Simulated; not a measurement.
# Y, a composed functional: a self-consistent calculation at fixed positions

Program: an electronic-structure code (development build), plane waves with its own PAW datasets. The system is an isolated atom, molecule or cluster in a periodic box.

## Input

Lengths are in Å, energies in eV and positions fractional. Keys for the starting density, mixing and convergence are left out.

```yaml
crystal:
  lattice:
    - [10.535105, 0.0, 0.0]
    - [0.0, 10.61823, 0.0]
    - [0.0, 0.0, 10.171591]
  atoms:
    - { symbol: "Y", position: [0.5, 0.5, 0.5], spin: 1.0 }
kpoints:
  mp_grid: { grid: [1, 1, 1], shift: [0, 0, 0] }
magnetization:
  spin_polarized: true
scf:
  occupations: { method: fermi_dirac }
hamiltonian:
  pseudopotentials: { kind: paw }
  xc:
    exchange: pbe
    correlation: pbe
    exx: { coeff: 0.418, omega: 0.176 }
basis:
  ecutwfc: 420
```

## Result

- Free energy: -3848.8966 eV per cell, -3848.8966 eV per atom (its zero depends on the PAW datasets)
- Energy extrapolated to zero smearing: -3848.8966 eV per cell
- Valence electrons: 11
- k-points at the start of the run: 1
- Spin: collinear
- Total spin moment of the cell: about 1.0 μB

Electrons near each atom are the smooth valence density's integral over a sphere (radii in Å: Y 1.40). The spheres may overlap, only waves up to 11 Å⁻¹ are summed, and the values aren't ionic charges. The spin moments are the program's own, from other spheres that don't overlap.

| Atom | Electrons | Spin moment, μB |
|---|---|---|
| Y 1 | 8.71 | 1.00 |

Long-wave Fourier components of the smooth valence density, as its integral over the cell times exp(-iG·r), in electrons:

| h k l | d, Å | Re | Im |
|---|---|---|---|
| 0 1 0 | 10.618 | -10.1 | 0.00 |
| 1 0 0 | 10.535 | -10.0 | 0.00 |
| 0 0 1 | 10.172 | -9.98 | 0.00 |
| 1 1 0 | 7.479 | 9.29 | 0.00 |
| 1 -1 0 | 7.479 | 9.29 | 0.00 |
| 0 1 1 | 7.345 | 9.24 | 0.00 |
| 0 1 -1 | 7.345 | 9.24 | 0.00 |
| 1 0 1 | 7.317 | 9.19 | 0.00 |
| 1 0 -1 | 7.317 | 9.19 | 0.00 |
| 1 1 1 | 6.025 | -8.57 | 0.00 |
| 1 1 -1 | 6.025 | -8.57 | 0.00 |
| 1 -1 1 | 6.025 | -8.57 | 0.00 |
| 1 -1 -1 | 6.025 | -8.57 | 0.00 |
| 0 2 0 | 5.309 | 8.18 | 0.00 |

This state isn't known to be the ground state.
